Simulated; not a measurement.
# IBr3S4, PBE: a self-consistent calculation at fixed positions

Program: an electronic-structure code (development build), plane waves with its own PAW datasets. The cell is a crystal's, with a point defect. It was generated, and needn't be a real material.

## Input

Lengths are in Å, energies in eV and positions fractional. Keys for the starting density, mixing and convergence are left out.

```yaml
crystal:
  lattice:
    - [-13.615158, 0.055804, -0.072125]
    - [0.028061, -3.406074, 2.61315]
    - [-1.9e-05, 3.416357, 2.626458]
  atoms:
    - { symbol: I, position: [0.837959, 0.952192, 0.076331] }
    - { symbol: Br, position: [0.165394, 0.050402, 0.918745] }
    - { symbol: Br, position: [0.666691, 0.444714, 0.514017] }
    - { symbol: Br, position: [0.340417, 0.579737, 0.491089] }
    - { symbol: S, position: [0.970078, 0.228625, 0.434255] }
    - { symbol: S, position: [0.041474, 0.436767, 0.242245] }
    - { symbol: S, position: [0.552376, 0.707193, 0.879942] }
    - { symbol: S, position: [0.43637, 0.85117, 0.660654] }
kpoints:
  mp_grid: { grid: [2, 4, 4], shift: [0.0, 0.0, 0.0] }
magnetization:
  spin_polarized: false
scf:
  occupations: { method: fermi_dirac }
  lower_state_search: "off"
hamiltonian:
  pseudopotentials: { kind: paw }
  xc: pbe
basis:
  ecutwfc: 420
```

## Result

- Free energy: -19466.2456 eV per cell, -2433.2807 eV per atom (its zero depends on the PAW datasets)
- Energy extrapolated to zero smearing: -19466.2403 eV per cell
- Valence electrons: 62
- k-points at the start of the run: 20
- Spin: not polarised

Electrons near each atom are the smooth valence density's integral over a sphere (radii in Å: I 1.40, Br 1.40, S 1.32). The spheres may overlap, only waves up to 11 Å⁻¹ are summed, and the values aren't ionic charges.

| Atom | Electrons |
|---|---|
| I 1 | 15.06 |
| Br 2 | 5.98 |
| Br 3 | 6.03 |
| Br 4 | 6.72 |
| S 5 | 5.98 |
| S 6 | 5.89 |
| S 7 | 5.36 |
| S 8 | 6.16 |

Long-wave Fourier components of the smooth valence density, as its integral over the cell times exp(-iG·r), in electrons:

| h k l | d, Å | Re | Im |
|---|---|---|---|
| 1 0 0 | 13.614 | 5.53 | 7.65 |
| 2 0 0 | 6.807 | 1.51 | 8.29 |
| 3 0 0 | 4.538 | -6.07 | -0.66 |
| 0 0 1 | 4.163 | 3.92 | -2.94 |
| 0 1 0 | 4.147 | 6.73 | 4.36 |
| 1 0 -1 | 3.985 | 2.17 | 19.0 |
| 1 -1 0 | 3.982 | 9.22 | 15.9 |
| 1 0 1 | 3.978 | 13.9 | -5.22 |
| 1 1 0 | 3.953 | 7.12 | -3.92 |
| 2 -1 0 | 3.563 | 1.09 | 11.1 |
| 2 0 -1 | 3.557 | -9.73 | 1.36 |
| 2 0 1 | 3.546 | 0.35 | 3.58 |
| 2 1 0 | 3.521 | -11.1 | 9.32 |
| 0 1 -1 | 3.411 | 20.6 | 4.74 |

This state isn't known to be the ground state.
